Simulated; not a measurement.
# K3Au3Sn2, r2SCAN with spin-orbit coupling: a self-consistent calculation at fixed positions

Program: an electronic-structure code (development build), plane waves with its own PAW datasets. The cell is a known structure type with other elements put in, at an estimated volume. It was generated, and needn't be a real material.

## Input

Lengths are in Å, energies in eV and positions fractional. Keys for the starting density, mixing and convergence are left out.

```yaml
crystal:
  lattice:
    - [6.182761, 0.0, 0.0]
    - [-3.091381, 5.354433, 0.0]
    - [-3.091381, 1.784811, 7.155693]
  atoms:
    - { symbol: K, position: [0.5, 0.5, 0.5] }
    - { symbol: Au, position: [0.5, 0.0, 0.0] }
    - { symbol: Au, position: [0.0, 0.5, 0.0] }
    - { symbol: Au, position: [0.5, 0.5, 0.0] }
    - { symbol: Sn, position: [0.2423, 0.7577, 0.7269] }
    - { symbol: Sn, position: [0.7577, 0.2423, 0.2731] }
    - { symbol: K, position: [0.0807, 0.9193, 0.2421] }
    - { symbol: K, position: [0.9193, 0.0807, 0.7579] }
kpoints:
  mp_grid: { grid: [4, 4, 3], shift: [0.0, 0.0, 0.0] }
magnetization:
  noncollinear: true
  spin_orbit: true
scf:
  occupations: { method: fermi_dirac }
hamiltonian:
  pseudopotentials: { kind: paw_fr }
  xc: r2scan
basis:
  ecutwfc: 500
```

## Result

- Free energy: -56100.5692 eV per cell, -7012.5711 eV per atom (its zero depends on the PAW datasets)
- Energy extrapolated to zero smearing: -56100.4880 eV per cell
- Valence electrons: 112
- k-points at the start of the run: 17
- Spin: spinor wavefunctions, with every site's spin moment under 0.01 μB

Electrons near each atom are the smooth valence density's integral over a sphere (radii in Å: K 1.40, Au 1.40, Sn 1.40). The spheres may overlap, only waves up to 11 Å⁻¹ are summed, and the values aren't ionic charges.

| Atom | Electrons |
|---|---|
| K 1 | 7.81 |
| Au 2 | 17.87 |
| Au 3 | 17.87 |
| Au 4 | 17.87 |
| Sn 5 | 12.38 |
| Sn 6 | 12.38 |
| K 7 | 7.86 |
| K 8 | 7.86 |

Long-wave Fourier components of the smooth valence density, as its integral over the cell times exp(-iG·r), in electrons:

| h k l | d, Å | Re | Im |
|---|---|---|---|
| 0 0 1 | 7.156 | 41.5 | 0.00 |
| 0 1 0 | 5.195 | -9.61 | 0.00 |
| 1 0 0 | 5.195 | -9.61 | 0.00 |
| 1 -1 -1 | 5.195 | -9.61 | 0.00 |
| 0 1 1 | 4.791 | -23.6 | 0.00 |
| 1 0 -1 | 4.791 | -23.6 | 0.00 |
| 1 -1 0 | 4.791 | -23.6 | 0.00 |
| 0 1 -1 | 3.791 | 5.80 | 0.00 |
| 1 0 1 | 3.791 | 5.80 | 0.00 |
| 1 -1 -2 | 3.791 | 5.81 | 0.00 |
| 0 0 2 | 3.578 | 16.6 | 0.00 |
| 1 -1 1 | 3.350 | -22.9 | 0.00 |
| 0 1 2 | 3.350 | -22.9 | 0.00 |
| 1 0 -2 | 3.350 | -22.9 | 0.00 |

This state isn't known to be the ground state.
